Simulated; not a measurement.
# Pd2Sb4, r2SCAN: a self-consistent calculation at fixed positions

Program: an electronic-structure code (development build), plane waves with its own PAW datasets. The cell is a known structure type with other elements put in, at an estimated volume. It was generated, and needn't be a real material.

## Input

Lengths are in Å, energies in eV and positions fractional. Keys for the starting density, mixing and convergence are left out.

```yaml
crystal:
  lattice:
    - [5.15748086, 0.0, 0.0]
    - [0.0, 6.28117519, 0.0]
    - [0.0, 0.0, 3.84139214]
  atoms:
    - { symbol: Pd, position: [0.0, 0.0, 0.0] }
    - { symbol: Pd, position: [0.5, 0.5, 0.5] }
    - { symbol: Sb, position: [0.2017, 0.3691, 0.0] }
    - { symbol: Sb, position: [0.7983, 0.6309, 0.0] }
    - { symbol: Sb, position: [0.7017, 0.1309, 0.5] }
    - { symbol: Sb, position: [0.2983, 0.8691, 0.5] }
kpoints:
  mp_grid: { grid: [4, 3, 5], shift: [0.5, 0.5, 0.0] }
magnetization:
  spin_polarized: false
scf:
  occupations: { method: fermi_dirac }
  lower_state_search: "off"
hamiltonian:
  pseudopotentials: { kind: paw }
  xc: r2scan
basis:
  ecutwfc: 500
```

## Result

- Free energy: -39969.0597 eV per cell, -6661.5099 eV per atom (its zero depends on the PAW datasets)
- Energy extrapolated to zero smearing: -39969.0314 eV per cell
- Valence electrons: 96
- k-points at the start of the run: 12
- Spin: not polarised

Electrons near each atom are the smooth valence density's integral over a sphere (radii in Å: Pd 1.40, Sb 1.40). The spheres may overlap, only waves up to 11 Å⁻¹ are summed, and the values aren't ionic charges.

| Atom | Electrons |
|---|---|
| Pd 1 | 17.79 |
| Pd 2 | 17.79 |
| Sb 3 | 13.33 |
| Sb 4 | 13.33 |
| Sb 5 | 13.33 |
| Sb 6 | 13.33 |

Long-wave Fourier components of the smooth valence density, as the integral over the cell of the density times exp(-iG·r), in electrons:

| h k l | d, Å | Re | Im |
|---|---|---|---|
| 1 1 0 | 3.986 | 19.1 | 0.00 |
| 1 -1 0 | 3.986 | 19.1 | 0.00 |
| 0 1 1 | 3.277 | -0.98 | 0.00 |
| 0 1 -1 | 3.277 | -0.98 | 0.00 |
| 0 2 0 | 3.141 | 21.5 | 0.00 |
| 1 0 1 | 3.081 | 34.7 | 0.00 |
| 1 0 -1 | 3.081 | 34.7 | 0.00 |
| 1 1 1 | 2.766 | -23.1 | 0.00 |
| 1 1 -1 | 2.766 | -23.1 | 0.00 |
| 1 -1 1 | 2.766 | 23.1 | 0.00 |
| 1 -1 -1 | 2.766 | 23.1 | 0.00 |
| 1 2 0 | 2.682 | 30.6 | 0.00 |
| 1 -2 0 | 2.682 | -30.6 | 0.00 |
| 2 0 0 | 2.579 | -5.18 | 0.00 |

This state isn't known to be the ground state.
